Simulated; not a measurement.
# Cs2H6B6, a composed functional: a self-consistent calculation at fixed positions

Program: an electronic-structure code (development build), plane waves with its own PAW datasets. The cell is a slab in vacuum. It was generated, and needn't be a real material.

## Input

Lengths are in Å, energies in eV and positions fractional. Keys for the starting density, mixing and convergence are left out.

```yaml
crystal:
  lattice:
    - [6.89052, 0.0, 0.0]
    - [-0.175389, 6.736587, 0.0]
    - [0.0, 0.0, 13.710052]
  atoms:
    - { symbol: Cs, position: [0.571067, 0.940557, 0.225779] }
    - { symbol: Cs, position: [0.065338, 0.437673, 0.220771] }
    - { symbol: H, position: [0.304248, 0.181148, 0.050159] }
    - { symbol: H, position: [0.065893, 0.944022, 0.223799] }
    - { symbol: H, position: [0.822956, 0.69016, 0.048497] }
    - { symbol: H, position: [0.567029, 0.45169, 0.226236] }
    - { symbol: H, position: [0.306308, 0.682044, 0.04635] }
    - { symbol: H, position: [0.815372, 0.184221, 0.046703] }
    - { symbol: B, position: [0.190565, 0.062217, 0.044233] }
    - { symbol: B, position: [0.059939, 0.939933, 0.136827] }
    - { symbol: B, position: [0.944348, 0.808272, 0.048115] }
    - { symbol: B, position: [0.558137, 0.442468, 0.308828] }
    - { symbol: B, position: [0.181683, 0.806816, 0.046916] }
    - { symbol: B, position: [0.933883, 0.066439, 0.040797] }
kpoints:
  mp_grid: { grid: [3, 3, 1], shift: [0.5, 0.5, 0.0] }
magnetization:
  spin_polarized: false
scf:
  occupations: { method: fermi_dirac, width: 0.0189 }
  lower_state_search: "off"
hamiltonian:
  pseudopotentials: { kind: paw }
  xc: { exchange: rpw86, correlation: pbe }
basis:
  ecutwfc: 420
```

## Result

- Free energy: -12494.1588 eV per cell, -892.4399 eV per atom (its zero depends on the PAW datasets)
- Energy extrapolated to zero smearing: -12494.1530 eV per cell
- Valence electrons: 42
- k-points at the start of the run: 5
- Spin: not polarised

Electrons near each atom are the smooth valence density's integral over a sphere (radii in Å: Cs 1.40, H 0.66, B 1.15). The spheres may overlap, only waves up to 11 Å⁻¹ are summed, and the values aren't ionic charges.

| Atom | Electrons |
|---|---|
| Cs 1 | 6.64 |
| Cs 2 | 6.65 |
| H 3 | 0.86 |
| H 4 | 0.80 |
| H 5 | 0.83 |
| H 6 | 0.87 |
| H 7 | 0.77 |
| H 8 | 0.81 |
| B 9 | 3.37 |
| B 10 | 3.50 |
| B 11 | 3.51 |
| B 12 | 2.48 |
| B 13 | 3.37 |
| B 14 | 3.23 |

Long-wave Fourier components of the smooth valence density, as its integral over the cell times exp(-iG·r), in electrons:

| h k l | d, Å | Re | Im |
|---|---|---|---|
| 0 0 1 | 13.710 | 18.9 | -27.6 |
| 1 0 0 | 6.888 | 7.00 | -2.68 |
| 0 0 2 | 6.855 | -5.09 | -13.7 |
| 0 1 0 | 6.737 | 6.49 | 2.75 |
| 1 0 1 | 6.155 | 8.81 | -5.23 |
| 1 0 -1 | 6.155 | 9.71 | -2.23 |
| 0 1 1 | 6.046 | 9.10 | 2.14 |
| 0 1 -1 | 6.046 | 7.80 | 4.88 |
| 1 -1 0 | 4.880 | -0.10 | 0.59 |
| 1 0 2 | 4.859 | 3.34 | -10.0 |
| 1 0 -2 | 4.859 | 9.14 | 4.54 |
| 0 1 2 | 4.805 | 8.53 | -3.98 |
| 0 1 -2 | 4.805 | 3.03 | 8.78 |
| 1 1 0 | 4.755 | -0.37 | 0.58 |

This state isn't known to be the ground state.
